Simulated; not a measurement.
# BaF2, PBE: a self-consistent calculation at fixed positions

Program: an electronic-structure code (development build), plane waves with its own PAW datasets. The cell is a known structure type with other elements put in, then strained and with its atoms displaced. It was generated, and needn't be a real material.

## Input

Lengths are in Å, energies in eV and positions fractional. Keys for the starting density, mixing and convergence are left out.

```yaml
crystal:
  lattice:
    - [0.055568, 3.05976, 3.091136]
    - [3.071905, 0.04303, 3.103674]
    - [3.055797, 3.056189, 0.059139]
  atoms:
    - { symbol: Ba, position: [0.995026, 0.021649, 0.02927] }
    - { symbol: F, position: [0.291968, 0.229164, 0.254876] }
    - { symbol: F, position: [0.79579, 0.719083, 0.718064] }
kpoints:
  mp_grid: { grid: [5, 5, 5], shift: [0.0, 0.5, 0.0] }
magnetization:
  spin_polarized: false
scf:
  occupations: { method: fermi_dirac }
  lower_state_search: "off"
hamiltonian:
  pseudopotentials: { kind: paw }
  xc: pbe
basis:
  ecutwfc: 420
```

## Result

- Free energy: -7572.1153 eV per cell, -2524.0384 eV per atom (its zero depends on the PAW datasets)
- Energy extrapolated to zero smearing: -7572.1153 eV per cell
- Valence electrons: 24
- k-points at the start of the run: 63
- Spin: not polarised

Electrons near each atom are the smooth valence density's integral over a sphere (radii in Å: Ba 1.40, F 0.96). The spheres may overlap, only waves up to 11 Å⁻¹ are summed, and the values aren't ionic charges.

| Atom | Electrons |
|---|---|
| Ba 1 | 7.44 |
| F 2 | 6.72 |
| F 3 | 6.73 |

Long-wave Fourier components of the smooth valence density, as its integral over the cell times exp(-iG·r), in electrons:

| h k l | d, Å | Re | Im |
|---|---|---|---|
| 1 1 1 | 3.579 | 6.08 | -1.35 |
| 0 1 0 | 3.512 | 4.11 | -0.66 |
| 1 0 0 | 3.493 | 4.63 | 0.07 |
| 0 0 1 | 3.488 | 3.03 | -0.92 |
| 1 1 0 | 3.067 | -7.60 | 0.89 |
| 1 0 1 | 3.036 | -7.43 | 1.57 |
| 0 1 1 | 3.035 | -7.36 | -3.83 |
| 1 2 1 | 2.183 | 9.91 | 0.55 |
| 2 1 1 | 2.174 | 9.67 | -2.97 |
| 1 1 2 | 2.160 | 9.65 | -0.16 |
| 0 1 -1 | 2.142 | 9.91 | 0.73 |
| 1 -1 0 | 2.133 | 9.07 | -3.42 |
| 1 0 -1 | 2.133 | 9.25 | -2.72 |
| 2 2 1 | 1.868 | -0.56 | -0.08 |

This state isn't known to be the ground state.
